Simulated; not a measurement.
# TlClO4, RPBE: a self-consistent calculation at fixed positions

Program: an electronic-structure code (development build), plane waves with its own PAW datasets. The cell matches entry 1010570 of the Crystallography Open Database, at 1.045 times its volume per atom.

## Input

Lengths are in Å, energies in eV and positions fractional. Keys for the starting density, mixing and convergence are left out.

```yaml
crystal:
  lattice:
    - [0.0, 3.861208, 3.861208]
    - [3.861208, 0.0, 3.861208]
    - [3.861208, 3.861208, 0.0]
  atoms:
    - { symbol: Tl, position: [0.5, 0.5, 0.5] }
    - { symbol: Cl, position: [0.0, 0.0, 0.0] }
    - { symbol: O, position: [0.127, 0.127, 0.127] }
    - { symbol: O, position: [0.619, 0.127, 0.127] }
    - { symbol: O, position: [0.127, 0.127, 0.619] }
    - { symbol: O, position: [0.127, 0.619, 0.127] }
kpoints:
  mp_grid: { grid: [4, 4, 4], shift: [0.0, 0.0, 0.0] }
magnetization:
  spin_polarized: false
scf:
  occupations: { method: fermi_dirac }
  lower_state_search: "off"
hamiltonian:
  pseudopotentials: { kind: paw }
  xc: rpbe
basis:
  ecutwfc: 420
```

## Result

- Free energy: -14808.2267 eV per cell, -2468.0378 eV per atom (its zero depends on the PAW datasets)
- Energy extrapolated to zero smearing: -14808.2264 eV per cell
- Valence electrons: 44
- k-points at the start of the run: 8
- Spin: not polarised

Electrons near each atom are the smooth valence density's integral over a sphere (radii in Å: Tl 1.40, Cl 1.28, O 0.95). The spheres may overlap, only waves up to 11 Å⁻¹ are summed, and the values aren't ionic charges.

| Atom | Electrons |
|---|---|
| Tl 1 | 11.09 |
| Cl 2 | 7.39 |
| O 3 | 5.51 |
| O 4 | 5.51 |
| O 5 | 5.51 |
| O 6 | 5.51 |

Long-wave Fourier components of the smooth valence density, as its integral over the cell times exp(-iG·r), in electrons:

| h k l | d, Å | Re | Im |
|---|---|---|---|
| 0 0 1 | 4.458 | 2.37 | -7.68 |
| 0 1 0 | 4.458 | 2.37 | -7.68 |
| 1 0 0 | 4.458 | 2.37 | -7.68 |
| 1 1 1 | 4.458 | 2.37 | 7.68 |
| 0 1 1 | 3.861 | 12.3 | 0.00 |
| 1 0 1 | 3.861 | 12.3 | 0.00 |
| 1 1 0 | 3.861 | 12.3 | 0.00 |
| 0 1 -1 | 2.730 | 8.68 | 0.00 |
| 1 0 -1 | 2.730 | 8.68 | 0.00 |
| 1 1 2 | 2.730 | 8.68 | 0.00 |
| 1 -1 0 | 2.730 | 8.68 | 0.00 |
| 1 2 1 | 2.730 | 8.68 | 0.00 |
| 2 1 1 | 2.730 | 8.68 | 0.00 |
| 0 1 2 | 2.328 | -8.21 | -5.06 |

This state isn't known to be the ground state.
